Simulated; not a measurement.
# Se2NiAg, r2SCAN with spin-orbit coupling: a self-consistent calculation at fixed positions

Program: an electronic-structure code (development build), plane waves with its own PAW datasets. The cell is a known structure type with other elements put in, at an estimated volume. It was generated, and needn't be a real material.

## Input

Lengths are in Å, energies in eV and positions fractional. Keys for the starting density, mixing and convergence are left out.

```yaml
crystal:
  lattice:
    - [3.723843, 0.0, 0.0]
    - [-1.861921, 3.224943, 0.0]
    - [-1.861921, 1.074981, 7.136269]
  atoms:
    - { symbol: Se, position: [0.14, 0.86, 0.42] }
    - { symbol: Ni, position: [0.73, 0.27, 0.19], spin: 2, spin_axis: [-0.24982, 0.14423, 0.95749] }
    - { symbol: Ag, position: [0.27, 0.73, 0.81] }
    - { symbol: Se, position: [0.0, 0.0, 0.0] }
kpoints:
  mp_grid: { grid: [6, 6, 3], shift: [0.0, 0.0, 0.5] }
magnetization:
  noncollinear: true
  spin_orbit: true
scf:
  occupations: { method: fermi_dirac }
hamiltonian:
  pseudopotentials: { kind: paw_fr }
  xc: r2scan
basis:
  ecutwfc: 500
```

## Result

- Free energy: -24389.0463 eV per cell, -6097.2616 eV per atom (its zero depends on the PAW datasets)
- Energy extrapolated to zero smearing: -24389.0079 eV per cell
- Valence electrons: 69
- k-points at the start of the run: 108
- Spin: spinor wavefunctions
- Total spin moment of the cell: about (-0.3, 0.2, 1.4) μB

Electrons near each atom are the smooth valence density's integral over a sphere (radii in Å: Se 1.40, Ni 1.38, Ag 1.40). The spheres may overlap, only waves up to 11 Å⁻¹ are summed, and the values aren't ionic charges. The spin moments are the program's own, under a smooth weight round each atom that overlaps its neighbours', so an atom can show some of a neighbour's spin and they needn't add up to the total.

| Atom | Electrons | Spin moment (x, y, z), μB |
|---|---|---|
| Se 1 | 14.82 | -0.01, 0.01, 0.05 |
| Ni 2 | 17.22 | -0.28, 0.16, 1.08 |
| Ag 3 | 18.06 | -0.01, 0.00, 0.03 |
| Se 4 | 15.22 | -0.02, 0.01, 0.08 |

Long-wave Fourier components of the smooth valence density, as its integral over the cell times exp(-iG·r), in electrons:

| h k l | d, Å | Re | Im |
|---|---|---|---|
| 0 0 1 | 7.136 | 14.4 | -6.63 |
| 0 0 2 | 3.568 | -2.37 | 9.82 |
| 0 1 0 | 3.189 | 15.1 | 7.94 |
| 1 0 0 | 3.189 | 15.1 | -7.94 |
| 1 -1 -1 | 3.189 | 15.1 | 7.94 |
| 0 1 1 | 3.088 | -16.7 | -11.0 |
| 1 0 -1 | 3.088 | -16.7 | 11.0 |
| 1 -1 0 | 3.088 | -16.7 | -11.0 |
| 1 0 1 | 2.762 | 22.5 | 4.31 |
| 0 1 -1 | 2.762 | 22.5 | -4.31 |
| 1 -1 -2 | 2.762 | 22.5 | -4.31 |
| 0 1 2 | 2.576 | -7.20 | 10.3 |
| 1 0 -2 | 2.576 | -7.20 | -10.3 |
| 1 -1 1 | 2.576 | -7.20 | 10.3 |

This state isn't known to be the ground state.
